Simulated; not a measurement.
# Tb2Cu2Sb4, PBE: a self-consistent calculation at fixed positions

Program: an electronic-structure code (development build), plane waves with its own PAW datasets. The cell is a slab in vacuum. It was generated, and needn't be a real material.

## Input

Lengths are in Å, energies in eV and positions fractional. Keys for the starting density, mixing and convergence are left out.

```yaml
crystal:
  lattice:
    - [9.996219, 0.0, 0.0]
    - [0.008406, -4.521365, 0.0]
    - [0.0, 0.0, 16.268678]
  atoms:
    - { symbol: Tb, position: [0.728558, 0.255204, 0.061655], spin: 6.0 }
    - { symbol: Tb, position: [0.239045, 0.753207, 0.201532], spin: -6.0 }
    - { symbol: Cu, position: [0.98493, 0.195763, 0.203915], spin: 1.0 }
    - { symbol: Cu, position: [0.00036, 0.756887, 0.076014], spin: -1.0 }
    - { symbol: Sb, position: [0.47823, 0.263693, 0.197486] }
    - { symbol: Sb, position: [0.503966, 0.73943, 0.073527] }
    - { symbol: Sb, position: [0.154104, 0.248104, 0.069823] }
    - { symbol: Sb, position: [0.832494, 0.712072, 0.196457] }
kpoints:
  mp_grid: { grid: [2, 4, 1], shift: [0.0, 0.5, 0.0] }
magnetization:
  spin_polarized: true
scf:
  occupations: { method: fermi_dirac, width: 0.0116 }
hamiltonian:
  pseudopotentials: { kind: paw }
  xc: pbe
basis:
  ecutwfc: 420
```

## Result

- Free energy: -59075.0050 eV per cell, -7384.3756 eV per atom (its zero depends on the PAW datasets)
- Energy extrapolated to zero smearing: -59075.0021 eV per cell
- Valence electrons: 136
- k-points at the start of the run: 4
- Spin: collinear
- Total spin moment of the cell: about 0.0 μB

Electrons near each atom are the smooth valence density's integral over a sphere (radii in Å: Tb 1.40, Cu 1.40, Sb 1.40). The spheres may overlap, only waves up to 11 Å⁻¹ are summed, and the values aren't ionic charges. The spin moments are the program's own, from other spheres that don't overlap.

| Atom | Electrons | Spin moment, μB |
|---|---|---|
| Tb 1 | 16.68 | 5.66 |
| Tb 2 | 16.69 | -5.68 |
| Cu 3 | 18.28 | -0.01 |
| Cu 4 | 18.35 | 0.00 |
| Sb 5 | 13.03 | 0.02 |
| Sb 6 | 13.06 | -0.01 |
| Sb 7 | 13.05 | 0.00 |
| Sb 8 | 13.09 | -0.01 |

Long-wave Fourier components of the smooth valence density, as the integral over the cell of the density times exp(-iG·r), in electrons:

| h k l | d, Å | Re | Im |
|---|---|---|---|
| 0 0 1 | 16.269 | 80.9 | -91.9 |
| 1 0 0 | 9.996 | 22.6 | 0.62 |
| 1 0 1 | 8.517 | 8.85 | -12.5 |
| 1 0 -1 | 8.517 | 15.5 | 21.1 |
| 0 0 2 | 8.134 | -11.1 | -85.8 |
| 1 0 2 | 6.309 | -4.18 | -5.41 |
| 1 0 -2 | 6.309 | -5.86 | 23.9 |
| 0 0 3 | 5.423 | -32.9 | -21.9 |
| 2 0 0 | 4.998 | 17.4 | -1.25 |
| 2 0 1 | 4.778 | 17.7 | -22.3 |
| 2 0 -1 | 4.778 | 3.16 | 2.94 |
| 1 0 3 | 4.767 | 0.20 | 5.25 |
| 1 0 -3 | 4.767 | -15.9 | 8.41 |
| 0 1 0 | 4.521 | 1.74 | 0.66 |

This state isn't known to be the ground state. An open f shell has many self-consistent states, and a run often ends in a higher one.
